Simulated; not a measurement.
# F12Nb2Ag2, r2SCAN: a self-consistent calculation at fixed positions

Program: an electronic-structure code (development build), plane waves with its own PAW datasets. The cell is a known structure type with other elements put in, then strained and with its atoms displaced. It was generated, and needn't be a real material.

## Input

Lengths are in Å, energies in eV and positions fractional. Keys for the starting density, mixing and convergence are left out.

```yaml
crystal:
  lattice:
    - [4.958639, -0.004115, -0.061688]
    - [-0.004115, 4.922744, -0.023275]
    - [-0.118624, -0.044757, 9.479649]
  atoms:
    - { symbol: F, position: [0.727499, 0.739405, 9.9e-05] }
    - { symbol: F, position: [0.262534, 0.732392, 0.498407] }
    - { symbol: F, position: [0.266773, 0.265734, 0.99975] }
    - { symbol: F, position: [0.733882, 0.269206, 0.498197] }
    - { symbol: F, position: [0.807924, 0.190643, 0.13632] }
    - { symbol: F, position: [0.810343, 0.816729, 0.634442] }
    - { symbol: F, position: [0.196609, 0.81233, 0.135376] }
    - { symbol: F, position: [0.186156, 0.184572, 0.633518] }
    - { symbol: F, position: [0.809306, 0.810846, 0.365078] }
    - { symbol: F, position: [0.81131, 0.186227, 0.86397] }
    - { symbol: F, position: [0.192671, 0.191729, 0.367908] }
    - { symbol: F, position: [0.193252, 0.810356, 0.868559] }
    - { symbol: Nb, position: [0.002051, 0.996114, 0.000765] }
    - { symbol: Nb, position: [0.000707, 0.99961, 0.498232] }
    - { symbol: Ag, position: [0.498319, 0.496542, 0.252187] }
    - { symbol: Ag, position: [0.504473, 0.50652, 0.748643] }
kpoints:
  mp_grid: { grid: [4, 4, 2], shift: [0.0, 0.5, 0.0] }
magnetization:
  spin_polarized: false
scf:
  occupations: { method: fermi_dirac }
  lower_state_search: "off"
hamiltonian:
  pseudopotentials: { kind: paw }
  xc: r2scan
basis:
  ecutwfc: 500
```

## Result

- Free energy: -34062.2544 eV per cell, -2128.8909 eV per atom (its zero depends on the PAW datasets)
- Energy extrapolated to zero smearing: -34062.2544 eV per cell
- Valence electrons: 148
- k-points at the start of the run: 16
- Spin: not polarised

Electrons near each atom are the smooth valence density's integral over a sphere (radii in Å: F 0.96, Nb 1.40, Ag 1.40). The spheres may overlap, only waves up to 11 Å⁻¹ are summed, and the values aren't ionic charges.

| Atom | Electrons |
|---|---|
| F 1 | 6.78 |
| F 2 | 6.79 |
| F 3 | 6.78 |
| F 4 | 6.78 |
| F 5 | 6.78 |
| F 6 | 6.80 |
| F 7 | 6.81 |
| F 8 | 6.83 |
| F 9 | 6.83 |
| F 10 | 6.80 |
| F 11 | 6.80 |
| F 12 | 6.81 |
| Nb 13 | 12.95 |
| Nb 14 | 13.13 |
| Ag 15 | 17.72 |
| Ag 16 | 17.71 |

Long-wave Fourier components of the smooth valence density, as the integral over the cell of the density times exp(-iG·r), in electrons:

| h k l | d, Å | Re | Im |
|---|---|---|---|
| 0 0 1 | 9.477 | -0.54 | -0.42 |
| 1 0 0 | 4.957 | 2.76 | 0.01 |
| 0 1 0 | 4.923 | 3.96 | 0.49 |
| 0 0 2 | 4.739 | 6.63 | 0.60 |
| 1 0 -1 | 4.439 | 0.28 | -0.49 |
| 0 1 -1 | 4.386 | 1.50 | 0.20 |
| 0 1 1 | 4.352 | -0.35 | 0.76 |
| 1 0 1 | 4.348 | -1.09 | 0.01 |
| 1 -1 0 | 3.496 | 49.3 | 0.37 |
| 1 1 0 | 3.490 | 49.7 | -0.64 |
| 1 0 -2 | 3.469 | 38.0 | -0.95 |
| 0 1 -2 | 3.430 | 38.0 | 0.50 |
| 0 1 2 | 3.398 | 37.7 | -0.35 |
| 1 0 2 | 3.384 | 37.7 | -1.11 |

This state isn't known to be the ground state.
